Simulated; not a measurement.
# Lu4Si4Au4, r2SCAN: a self-consistent calculation at fixed positions

Program: an electronic-structure code (development build), plane waves with its own PAW datasets. The cell is a slab in vacuum. It was generated, and needn't be a real material.

## Input

Lengths are in Å, energies in eV and positions fractional. Keys for the starting density, mixing and convergence are left out.

```yaml
crystal:
  lattice:
    - [8.293179, 0.0, 0.0]
    - [1.115491, 4.205284, 0.0]
    - [0.0, 0.0, 23.04743257]
  atoms:
    - { symbol: Lu, position: [0.04962, 0.06311, 0.39391741] }
    - { symbol: Lu, position: [0.265942, 0.501773, 0.54113815] }
    - { symbol: Lu, position: [0.648358, 0.307931, 0.45641709] }
    - { symbol: Lu, position: [0.862079, 0.712591, 0.61135695] }
    - { symbol: Si, position: [0.884076, 0.692423, 0.48077675] }
    - { symbol: Si, position: [0.103197, 0.098674, 0.63119536] }
    - { symbol: Si, position: [0.362333, 0.439635, 0.39155676] }
    - { symbol: Si, position: [0.574874, 0.79719, 0.54501714] }
    - { symbol: Au, position: [0.80525, 0.718043, 0.36880464] }
    - { symbol: Au, position: [0.016415, 0.10781, 0.5258694] }
    - { symbol: Au, position: [0.35486, 0.909548, 0.45351805] }
    - { symbol: Au, position: [0.577436, 0.331939, 0.59682156] }
kpoints:
  mp_grid: { grid: [3, 4, 1], shift: [0.5, 0.0, 0.0] }
magnetization:
  spin_polarized: false
scf:
  occupations: { method: cold, width: 0.135 }
  lower_state_search: "off"
hamiltonian:
  pseudopotentials: { kind: paw }
  xc: r2scan
efield:
  axis: 3
  dipole_correction: true
  amplitude: 0.1
basis:
  ecutwfc: 500
```

## Result

- Free energy: -114186.2133 eV per cell, -9515.5178 eV per atom (its zero depends on the PAW datasets)
- Energy extrapolated to zero smearing: -114186.2157 eV per cell
- Valence electrons: 192
- k-points at the start of the run: 7
- Spin: not polarised

Electrons near each atom are the smooth valence density's integral over a sphere (radii in Å: Lu 1.40, Si 1.40, Au 1.40). The spheres may overlap, only waves up to 11 Å⁻¹ are summed, and the values aren't ionic charges.

| Atom | Electrons |
|---|---|
| Lu 1 | 22.70 |
| Lu 2 | 22.75 |
| Lu 3 | 22.84 |
| Lu 4 | 22.77 |
| Si 5 | 3.32 |
| Si 6 | 3.06 |
| Si 7 | 3.13 |
| Si 8 | 3.46 |
| Au 9 | 17.81 |
| Au 10 | 18.04 |
| Au 11 | 18.02 |
| Au 12 | 17.98 |

Long-wave Fourier components of the smooth valence density, as the integral over the cell of the density times exp(-iG·r), in electrons:

| h k l | d, Å | Re | Im |
|---|---|---|---|
| 0 0 1 | 23.047 | -164 | -4.18 |
| 0 0 2 | 11.524 | 96.1 | 4.48 |
| 1 0 0 | 8.016 | 18.1 | 14.3 |
| 0 0 3 | 7.683 | -20.8 | -0.48 |
| 1 0 1 | 7.571 | -12.4 | -12.5 |
| 1 0 -1 | 7.571 | -10.0 | -0.79 |
| 1 0 2 | 6.580 | -2.73 | -4.45 |
| 1 0 -2 | 6.580 | -6.93 | -18.0 |
| 0 0 4 | 5.762 | -29.8 | -4.44 |
| 1 0 3 | 5.546 | 18.7 | 27.6 |
| 1 0 -3 | 5.546 | 20.2 | 28.3 |
| 1 0 4 | 4.679 | -28.9 | -45.3 |
| 1 0 -4 | 4.679 | -17.5 | -20.8 |
| 0 0 5 | 4.609 | 42.8 | 5.97 |

This state isn't known to be the ground state.
